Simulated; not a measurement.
# Pd2LaAl3, a composed functional: a self-consistent calculation at fixed positions

Program: an electronic-structure code (development build), plane waves with its own PAW datasets. The cell matches entry 1522022 of the Crystallography Open Database, at 0.987 times its volume per atom.

## Input

Lengths are in Å, energies in eV and positions fractional. Keys for the starting density, mixing and convergence are left out.

```yaml
crystal:
  lattice:
    - [5.484625, 0.0, 0.0]
    - [-2.742313, 4.749828, 0.0]
    - [0.0, 0.0, 4.208621]
  atoms:
    - { symbol: Pd, position: [0.3333, 0.6667, 0.0], spin: 1.0 }
    - { symbol: Pd, position: [0.6666, 0.3333, 0.0], spin: 1.0 }
    - { symbol: La, position: [0.0, 0.0, 0.0], spin: 0.0 }
    - { symbol: Al, position: [0.5, 0.0, 0.5], spin: 0.0 }
    - { symbol: Al, position: [0.5, 0.5, 0.5], spin: 0.0 }
    - { symbol: Al, position: [0.0, 0.5, 0.5], spin: 0.0 }
kpoints:
  mp_grid: { grid: [2, 2, 3], shift: [0, 0, 0] }
magnetization:
  spin_polarized: true
scf:
  occupations: { method: fermi_dirac }
hamiltonian:
  pseudopotentials: { kind: paw }
  xc:
    exchange: pbe
    correlation: pbe
    exx: { coeff: 0.42, omega: 0.154 }
basis:
  ecutwfc: 420
```

## Result

The hybrid ran on the mesh above. Its free energy and density were then corrected to a 4×4×4 mesh, by adding the change that a PBE run showed between the two meshes.

- Free energy: -21832.5357 eV per cell, -3638.7559 eV per atom (its zero depends on the PAW datasets)
- Valence electrons: 56
- k-points at the start of the run: 6
- Spin: collinear
- Total spin moment of the cell: about 0.1 μB

Electrons near each atom are the smooth valence density's integral over a sphere (radii in Å: Pd 1.40, La 1.40, Al 1.40). The spheres may overlap, only waves up to 11 Å⁻¹ are summed, and the values aren't ionic charges. The spin moments are the program's own, from other spheres that don't overlap.

| Atom | Electrons | Spin moment, μB |
|---|---|---|
| Pd 1 | 17.55 | 0.01 |
| Pd 2 | 17.55 | 0.01 |
| La 3 | 8.14 | 0.02 |
| Al 4 | 2.24 | 0.01 |
| Al 5 | 2.24 | 0.01 |
| Al 6 | 2.24 | 0.01 |

Long-wave Fourier components of the smooth valence density, as its integral over the cell times exp(-iG·r), in electrons:

| h k l | d, Å | Re | Im |
|---|---|---|---|
| 0 1 0 | 4.750 | -9.61 | 0.00 |
| 1 -1 0 | 4.750 | -9.62 | 0.00 |
| 1 0 0 | 4.750 | -9.62 | 0.00 |
| 0 0 1 | 4.209 | 31.1 | 0.00 |
| 0 1 1 | 3.150 | -7.31 | 0.00 |
| 0 1 -1 | 3.150 | -7.31 | 0.00 |
| 1 0 1 | 3.150 | -7.31 | 0.00 |
| 1 0 -1 | 3.150 | -7.31 | 0.00 |
| 1 -1 1 | 3.150 | -7.31 | 0.00 |
| 1 -1 -1 | 3.150 | -7.31 | 0.00 |
| 1 -2 0 | 2.742 | 24.6 | 0.01 |
| 1 1 0 | 2.742 | 24.6 | 0.01 |
| 2 -1 0 | 2.742 | 24.6 | 0.01 |
| 0 2 0 | 2.375 | -6.85 | 0.00 |

This state isn't known to be the ground state.
